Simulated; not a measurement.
# BrYO4Sb2, PBE: a self-consistent calculation at fixed positions

Program: an electronic-structure code (development build), plane waves with its own PAW datasets. The cell is a known structure type with other elements put in, at an estimated volume. It was generated, and needn't be a real material.

## Input

Lengths are in Å, energies in eV and positions fractional. Keys for the starting density, mixing and convergence are left out.

```yaml
crystal:
  lattice:
    - [3.745839, 0.0, 0.0]
    - [0.0, 3.745839, 0.0]
    - [0.0, 0.0, 8.855209]
  atoms:
    - { symbol: Br, position: [0.0, 0.0, 0.5] }
    - { symbol: "Y", position: [0.0, 0.0, 0.0] }
    - { symbol: O, position: [0.5, 0.0, 0.85] }
    - { symbol: O, position: [0.0, 0.5, 0.85] }
    - { symbol: O, position: [0.5, 0.0, 0.15] }
    - { symbol: O, position: [0.0, 0.5, 0.15] }
    - { symbol: Sb, position: [0.5, 0.5, 0.728] }
    - { symbol: Sb, position: [0.5, 0.5, 0.272] }
kpoints:
  mp_grid: { grid: [5, 5, 2], shift: [0.0, 0.0, 0.0] }
magnetization:
  spin_polarized: false
scf:
  occupations: { method: fermi_dirac }
  lower_state_search: "off"
hamiltonian:
  pseudopotentials: { kind: paw }
  xc: pbe
basis:
  ecutwfc: 420
```

## Result

- Free energy: -21876.0930 eV per cell, -2734.5116 eV per atom (its zero depends on the PAW datasets)
- Energy extrapolated to zero smearing: -21876.0925 eV per cell
- Valence electrons: 72
- k-points at the start of the run: 12
- Spin: not polarised

Electrons near each atom are the smooth valence density's integral over a sphere (radii in Å: Br 1.40, Y 1.40, O 0.95, Sb 1.40). The spheres may overlap, only waves up to 11 Å⁻¹ are summed, and the values aren't ionic charges.

| Atom | Electrons |
|---|---|
| Br 1 | 6.09 |
| Y 2 | 9.15 |
| O 3 | 5.75 |
| O 4 | 5.75 |
| O 5 | 5.75 |
| O 6 | 5.75 |
| Sb 7 | 13.04 |
| Sb 8 | 13.04 |

Long-wave Fourier components of the smooth valence density, as the integral over the cell of the density times exp(-iG·r), in electrons:

| h k l | d, Å | Re | Im |
|---|---|---|---|
| 0 0 1 | 8.855 | 13.4 | 0.00 |
| 0 0 2 | 4.428 | -15.9 | 0.00 |
| 0 1 0 | 3.746 | -9.81 | 0.00 |
| 1 0 0 | 3.746 | -9.81 | 0.00 |
| 0 1 1 | 3.450 | 5.39 | 0.00 |
| 0 1 -1 | 3.450 | 5.39 | 0.00 |
| 1 0 1 | 3.450 | 5.39 | 0.00 |
| 1 0 -1 | 3.450 | 5.39 | 0.00 |
| 0 0 3 | 2.952 | -7.55 | 0.00 |
| 0 1 2 | 2.860 | 23.9 | 0.00 |
| 0 1 -2 | 2.860 | 23.9 | 0.00 |
| 1 0 2 | 2.860 | 23.9 | 0.00 |
| 1 0 -2 | 2.860 | 23.9 | 0.00 |
| 1 1 0 | 2.649 | 5.98 | 0.00 |

This state isn't known to be the ground state.
